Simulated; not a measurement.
# Cu4CdYb, HSE06: a self-consistent calculation at fixed positions

Program: an electronic-structure code (development build), plane waves with its own PAW datasets. The cell is strained, with displaced atoms. It was generated, and needn't be a real material.

## Input

Lengths are in Å, energies in eV and positions fractional. Keys for the starting density, mixing and convergence are left out.

```yaml
crystal:
  lattice:
    - [-0.032786, 3.476057, 3.581484]
    - [3.44812, -0.003542, 3.552241]
    - [3.380384, 3.379077, 0.064194]
  atoms:
    - { symbol: Cu, position: [0.380966, 0.36904, 0.380689] }
    - { symbol: Cu, position: [0.867278, 0.374597, 0.369956] }
    - { symbol: Cu, position: [0.37697, 0.385426, 0.866049] }
    - { symbol: Cu, position: [0.38855, 0.877869, 0.362993] }
    - { symbol: Cd, position: [0.995342, 0.005308, 0.993115] }
    - { symbol: Yb, position: [0.745131, 0.764697, 0.748277] }
kpoints:
  mp_grid: { grid: [3, 3, 3], shift: [0, 0, 0] }
magnetization:
  spin_polarized: false
scf:
  occupations: { method: cold, width: 0.101 }
hamiltonian:
  pseudopotentials: { kind: paw }
  xc: hse06
basis:
  ecutwfc: 420
```

## Result

The hybrid ran on the mesh above. Its free energy and density were then corrected to a 5×5×5 mesh, by adding the change that a PBE run showed between the two meshes.

- Free energy: -48548.6293 eV per cell, -8091.4382 eV per atom (its zero depends on the PAW datasets)
- Valence electrons: 120
- k-points at the start of the run: 14
- Spin: not polarised

Electrons near each atom are the smooth valence density's integral over a sphere (radii in Å: Cu 1.40, Cd 1.40, Yb 1.40). The spheres may overlap, only waves up to 11 Å⁻¹ are summed, and the values aren't ionic charges.

| Atom | Electrons |
|---|---|
| Cu 1 | 18.97 |
| Cu 2 | 18.96 |
| Cu 3 | 18.97 |
| Cu 4 | 18.97 |
| Cd 5 | 18.88 |
| Yb 6 | 22.30 |

Long-wave Fourier components of the smooth valence density, as its integral over the cell times exp(-iG·r), in electrons:

| h k l | d, Å | Re | Im |
|---|---|---|---|
| 1 0 0 | 4.061 | -9.90 | -1.30 |
| 0 1 0 | 4.017 | -5.51 | -4.42 |
| 1 1 1 | 4.008 | -8.98 | 3.74 |
| 0 0 1 | 3.911 | -7.25 | -3.45 |
| 1 1 0 | 3.534 | -2.73 | 1.12 |
| 0 1 1 | 3.429 | -2.89 | 1.62 |
| 1 0 1 | 3.427 | 0.07 | 0.35 |
| 2 1 1 | 2.494 | 26.3 | -2.22 |
| 1 2 1 | 2.474 | 25.8 | -1.42 |
| 1 -1 0 | 2.461 | 25.8 | 2.46 |
| 1 0 -1 | 2.448 | 25.7 | -1.31 |
| 0 1 -1 | 2.428 | 25.7 | 1.04 |
| 1 1 2 | 2.389 | 25.2 | 2.94 |
| 2 2 1 | 2.135 | 27.6 | 30.5 |

This state isn't known to be the ground state.
